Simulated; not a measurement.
# PdLa2Sn, r2SCAN: a self-consistent calculation at fixed positions

Program: an electronic-structure code (development build), plane waves with its own PAW datasets. The system is an isolated atom, molecule or cluster in a periodic box.

## Input

Lengths are in Å, energies in eV and positions fractional. Keys for the starting density, mixing and convergence are left out.

```yaml
crystal:
  lattice:
    - [11.188492, 0.0, 0.0]
    - [0.0, 11.000342, 0.0]
    - [0.0, 0.0, 11.141718]
  atoms:
    - { symbol: Pd, position: [0.531753028, 0.365528927, 0.360890777], spin: 1 }
    - { symbol: La, position: [0.640617937, 0.634471073, 0.388917619] }
    - { symbol: Sn, position: [0.359382063, 0.534359382, 0.393658323] }
    - { symbol: La, position: [0.484837861, 0.467109593, 0.639109223] }
kpoints:
  mp_grid: { grid: [1, 1, 1], shift: [0.0, 0.0, 0.0] }
magnetization:
  spin_polarized: true
scf:
  occupations: { method: fermi_dirac }
hamiltonian:
  pseudopotentials: { kind: paw }
  xc: r2scan
basis:
  ecutwfc: 500
```

## Result

- Free energy: -25547.5624 eV per cell, -6386.8906 eV per atom (its zero depends on the PAW datasets)
- Energy extrapolated to zero smearing: -25547.5225 eV per cell
- Valence electrons: 54
- k-points at the start of the run: 1
- Spin: collinear
- Total spin moment of the cell: about 0.0 μB

Electrons near each atom are the smooth valence density's integral over a sphere (radii in Å: Pd 1.40, La 1.40, Sn 1.40). The spheres may overlap, only waves up to 11 Å⁻¹ are summed, and the values aren't ionic charges. The spin moments are the program's own, from other spheres that don't overlap.

| Atom | Electrons | Spin moment, μB |
|---|---|---|
| Pd 1 | 17.12 | 0.01 |
| La 2 | 8.11 | 0.03 |
| Sn 3 | 12.17 | -0.06 |
| La 4 | 8.12 | -0.06 |

Long-wave Fourier components of the smooth valence density, as its integral over the cell times exp(-iG·r), in electrons:

| h k l | d, Å | Re | Im |
|---|---|---|---|
| 1 0 0 | 11.188 | -41.9 | -0.41 |
| 0 0 1 | 11.142 | -36.0 | -20.6 |
| 0 1 0 | 11.000 | -41.2 | -4.86 |
| 1 0 1 | 7.895 | 28.7 | 15.7 |
| 1 0 -1 | 7.895 | 26.2 | -13.8 |
| 1 1 0 | 7.844 | 31.1 | 11.7 |
| 1 -1 0 | 7.844 | 32.3 | -4.43 |
| 0 1 1 | 7.828 | 25.3 | 15.6 |
| 0 1 -1 | 7.828 | 30.0 | -11.6 |
| 1 1 1 | 6.414 | -15.2 | -16.8 |
| 1 1 -1 | 6.414 | -25.6 | 2.01 |
| 1 -1 1 | 6.414 | -24.9 | -7.50 |
| 1 -1 -1 | 6.414 | -18.1 | 10.1 |
| 2 0 0 | 5.594 | 18.4 | -0.81 |

This state isn't known to be the ground state.
